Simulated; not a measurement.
# AmO2, PBE +U with spin-orbit coupling: a self-consistent calculation at fixed positions

Program: an electronic-structure code (development build), plane waves with its own PAW datasets. The cell is a known structure type with other elements put in, at an estimated volume. It was generated, and needn't be a real material.

## Input

Lengths are in Å, energies in eV and positions fractional. Keys for the starting density, mixing and convergence are left out.

```yaml
crystal:
  lattice:
    - [0.0, 2.73975088, 2.73975088]
    - [2.73975088, 0.0, 2.73975088]
    - [2.73975088, 2.73975088, 0.0]
  atoms:
    - { symbol: Am, position: [0.0, 0.0, 0.0] }
    - { symbol: O, position: [0.25, 0.25, 0.25] }
    - { symbol: O, position: [0.75, 0.75, 0.75] }
kpoints:
  mp_grid: { grid: [6, 6, 6], shift: [0.0, 0.0, 0.0] }
magnetization:
  noncollinear: true
  spin_orbit: true
scf:
  occupations: { method: fermi_dirac, width: 0.0132 }
hamiltonian:
  pseudopotentials: { kind: paw_fr }
  xc: pbe
  hubbard:
    projectors: all-electron-ortho-atomic
    sites: [{ species: Am, l: f, u: 7.34, j: 0.79 }]
basis:
  ecutwfc: 420
```

## Result

- Free energy: -16857.2730 eV per cell, -5619.0910 eV per atom (its zero depends on the PAW datasets)
- Energy extrapolated to zero smearing: -16857.2711 eV per cell
- Valence electrons: 29
- k-points at the start of the run: 16
- Spin: spinor wavefunctions, with every site's spin moment under 0.01 μB

Electrons near each atom are the smooth valence density's integral over a sphere (radii in Å: Am 1.40, O 0.95). The spheres may overlap, only waves up to 11 Å⁻¹ are summed, and the values aren't ionic charges.

| Atom | Electrons |
|---|---|
| Am 1 | 14.32 |
| O 2 | 5.65 |
| O 3 | 5.65 |

Eigenvalues of the Hubbard occupation matrices (spin and orbital together):

- Am 1 5f: 0.02 0.02 0.02 0.02 0.02 0.02 0.04 0.04 0.95 0.95 0.98 0.98 0.98 0.98

Long-wave Fourier components of the smooth valence density, as the integral over the cell of the density times exp(-iG·r), in electrons:

| h k l | d, Å | Re | Im |
|---|---|---|---|
| 0 0 1 | 3.164 | 9.09 | 0.00 |
| 0 1 0 | 3.164 | 9.09 | 0.00 |
| 1 0 0 | 3.164 | 9.09 | 0.00 |
| 1 1 1 | 3.164 | 9.09 | 0.00 |
| 0 1 1 | 2.740 | -0.79 | 0.00 |
| 1 0 1 | 2.740 | -0.79 | 0.00 |
| 1 1 0 | 2.740 | -0.79 | 0.00 |
| 0 1 -1 | 1.937 | 10.1 | 0.00 |
| 1 0 -1 | 1.937 | 10.1 | 0.00 |
| 1 1 2 | 1.937 | 10.1 | 0.00 |
| 1 -1 0 | 1.937 | 10.1 | 0.00 |
| 1 2 1 | 1.937 | 10.1 | 0.00 |
| 2 1 1 | 1.937 | 10.1 | 0.00 |
| 0 1 2 | 1.652 | 2.86 | 0.00 |

A later search on this cell and these settings reached a state 68 meV per atom lower, so the state above isn't the ground state. An open f shell has many self-consistent states, and a run often ends in a higher one.
